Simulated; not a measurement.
# Ba4Hg2, PBE: a self-consistent calculation at fixed positions

Program: an electronic-structure code (development build), plane waves with its own PAW datasets. The cell is strained, with displaced atoms. It was generated, and needn't be a real material.

## Input

Lengths are in Å, energies in eV and positions fractional. Keys for the starting density, mixing and convergence are left out.

```yaml
crystal:
  lattice:
    - [0.001978, 8.679231, -0.00466]
    - [4.331258, 0.000989, 0.000746]
    - [2.164776, 2.174516, -7.824303]
  atoms:
    - { symbol: Ba, position: [0.15726, 0.39343, 0.317906] }
    - { symbol: Ba, position: [0.658225, 0.443332, 0.240131] }
    - { symbol: Ba, position: [0.327981, 0.728643, 0.721898] }
    - { symbol: Ba, position: [0.806421, 0.679531, 0.719448] }
    - { symbol: Hg, position: [0.989467, 0.030658, 0.015365] }
    - { symbol: Hg, position: [0.513174, 0.984913, 0.96745] }
kpoints:
  mp_grid: { grid: [2, 4, 3], shift: [0.0, 0.0, 0.0] }
magnetization:
  spin_polarized: false
scf:
  occupations: { method: fermi_dirac }
  lower_state_search: "off"
hamiltonian:
  pseudopotentials: { kind: paw }
  xc: pbe
basis:
  ecutwfc: 420
```

## Result

- Free energy: -51426.9229 eV per cell, -8571.1538 eV per atom (its zero depends on the PAW datasets)
- Energy extrapolated to zero smearing: -51426.7988 eV per cell
- Valence electrons: 80
- k-points at the start of the run: 14
- Spin: not polarised

Electrons near each atom are the smooth valence density's integral over a sphere (radii in Å: Ba 1.40, Hg 1.40). The spheres may overlap, only waves up to 11 Å⁻¹ are summed, and the values aren't ionic charges.

| Atom | Electrons |
|---|---|
| Ba 1 | 7.32 |
| Ba 2 | 7.34 |
| Ba 3 | 7.33 |
| Ba 4 | 7.34 |
| Hg 5 | 18.51 |
| Hg 6 | 18.57 |

Long-wave Fourier components of the smooth valence density, as its integral over the cell times exp(-iG·r), in electrons:

| h k l | d, Å | Re | Im |
|---|---|---|---|
| 1 0 0 | 8.361 | -1.00 | 3.31 |
| 0 0 1 | 7.824 | 30.8 | 2.47 |
| 1 0 1 | 6.675 | -1.58 | -0.48 |
| 1 0 -1 | 5.074 | -1.28 | 10.4 |
| 2 0 1 | 4.183 | 16.0 | -1.39 |
| 2 0 0 | 4.181 | 19.4 | -2.40 |
| 0 1 0 | 4.175 | 18.5 | 3.49 |
| 0 1 1 | 4.174 | 16.9 | 5.43 |
| 1 0 2 | 3.976 | 6.10 | -5.81 |
| 0 0 2 | 3.912 | 10.9 | 2.63 |
| 1 1 1 | 3.847 | 2.81 | -6.93 |
| 1 -1 0 | 3.846 | 0.68 | 5.87 |
| 1 1 0 | 3.633 | -0.98 | -5.24 |
| 1 -1 -1 | 3.631 | -0.13 | 10.3 |

This state isn't known to be the ground state.
